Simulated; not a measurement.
# N12Mn2Hg2, a composed functional: a self-consistent calculation at fixed positions

Program: an electronic-structure code (development build), plane waves with its own PAW datasets. The cell is a slab in vacuum. It was generated, and needn't be a real material.

## Input

Lengths are in Å, energies in eV and positions fractional. Keys for the starting density, mixing and convergence are left out.

```yaml
crystal:
  lattice:
    - [4.820965, 0.0, 0.0]
    - [0.430721, 5.424355, 0.0]
    - [0.0, 0.0, 17.957039]
  atoms:
    - { symbol: "N", position: [0.998104, 0.447819, 0.105578] }
    - { symbol: "N", position: [0.543507, 0.879428, 0.295729] }
    - { symbol: "N", position: [0.550783, 0.585302, 0.161226] }
    - { symbol: "N", position: [0.111809, 0.002861, 0.352479] }
    - { symbol: "N", position: [0.509928, 0.319346, 0.044729] }
    - { symbol: "N", position: [0.064596, 0.741068, 0.236736] }
    - { symbol: "N", position: [0.38993, 0.144056, 0.160841] }
    - { symbol: "N", position: [0.948021, 0.56319, 0.350291] }
    - { symbol: "N", position: [0.836896, 0.999092, 0.098473] }
    - { symbol: "N", position: [0.391478, 0.438274, 0.291706] }
    - { symbol: "N", position: [0.319228, 0.851004, 0.026449] }
    - { symbol: "N", position: [0.859825, 0.27116, 0.217469] }
    - { symbol: Mn, position: [0.698026, 0.293651, 0.131871] }
    - { symbol: Mn, position: [0.240273, 0.717814, 0.320503] }
    - { symbol: Hg, position: [0.189459, 0.790585, 0.129596] }
    - { symbol: Hg, position: [0.74245, 0.223233, 0.322862] }
kpoints:
  mp_grid: { grid: [4, 4, 1], shift: [0.0, 0.0, 0.0] }
magnetization:
  spin_polarized: false
scf:
  occupations: { method: fermi_dirac, width: 0.0118 }
  lower_state_search: "off"
hamiltonian:
  pseudopotentials: { kind: paw }
  xc: { exchange: r2scan, correlation: pbe }
basis:
  ecutwfc: 500
```

## Result

- Free energy: -40031.3023 eV per cell, -2501.9564 eV per atom (its zero depends on the PAW datasets)
- Energy extrapolated to zero smearing: -40031.2972 eV per cell
- Valence electrons: 130
- k-points at the start of the run: 10
- Spin: not polarised

Electrons near each atom are the smooth valence density's integral over a sphere (radii in Å: N 1.02, Mn 1.40, Hg 1.40). The spheres may overlap, only waves up to 11 Å⁻¹ are summed, and the values aren't ionic charges.

| Atom | Electrons |
|---|---|
| N 1 | 4.53 |
| N 2 | 4.51 |
| N 3 | 4.64 |
| N 4 | 4.70 |
| N 5 | 4.33 |
| N 6 | 4.71 |
| N 7 | 4.45 |
| N 8 | 4.56 |
| N 9 | 4.63 |
| N 10 | 4.74 |
| N 11 | 4.30 |
| N 12 | 4.73 |
| Mn 13 | 17.54 |
| Mn 14 | 17.26 |
| Hg 15 | 19.16 |
| Hg 16 | 18.90 |

Long-wave Fourier components of the smooth valence density, as its integral over the cell times exp(-iG·r), in electrons:

| h k l | d, Å | Re | Im |
|---|---|---|---|
| 0 0 1 | 17.957 | 24.2 | -99.9 |
| 0 0 2 | 8.979 | -35.7 | -17.3 |
| 0 0 3 | 5.986 | 12.5 | -16.2 |
| 0 1 0 | 5.424 | -0.44 | -0.10 |
| 0 1 1 | 5.193 | 0.28 | 2.33 |
| 0 1 -1 | 5.193 | 1.13 | -1.20 |
| 1 0 0 | 4.806 | 1.68 | -2.09 |
| 0 1 2 | 4.643 | 3.39 | 1.13 |
| 0 1 -2 | 4.643 | 3.32 | -0.46 |
| 1 0 1 | 4.643 | -4.20 | -6.30 |
| 1 0 -1 | 4.643 | -4.98 | -0.49 |
| 0 0 4 | 4.489 | -37.5 | -35.2 |
| 1 0 2 | 4.237 | -3.83 | -0.53 |
| 1 0 -2 | 4.237 | -0.80 | -5.64 |

This state isn't known to be the ground state.
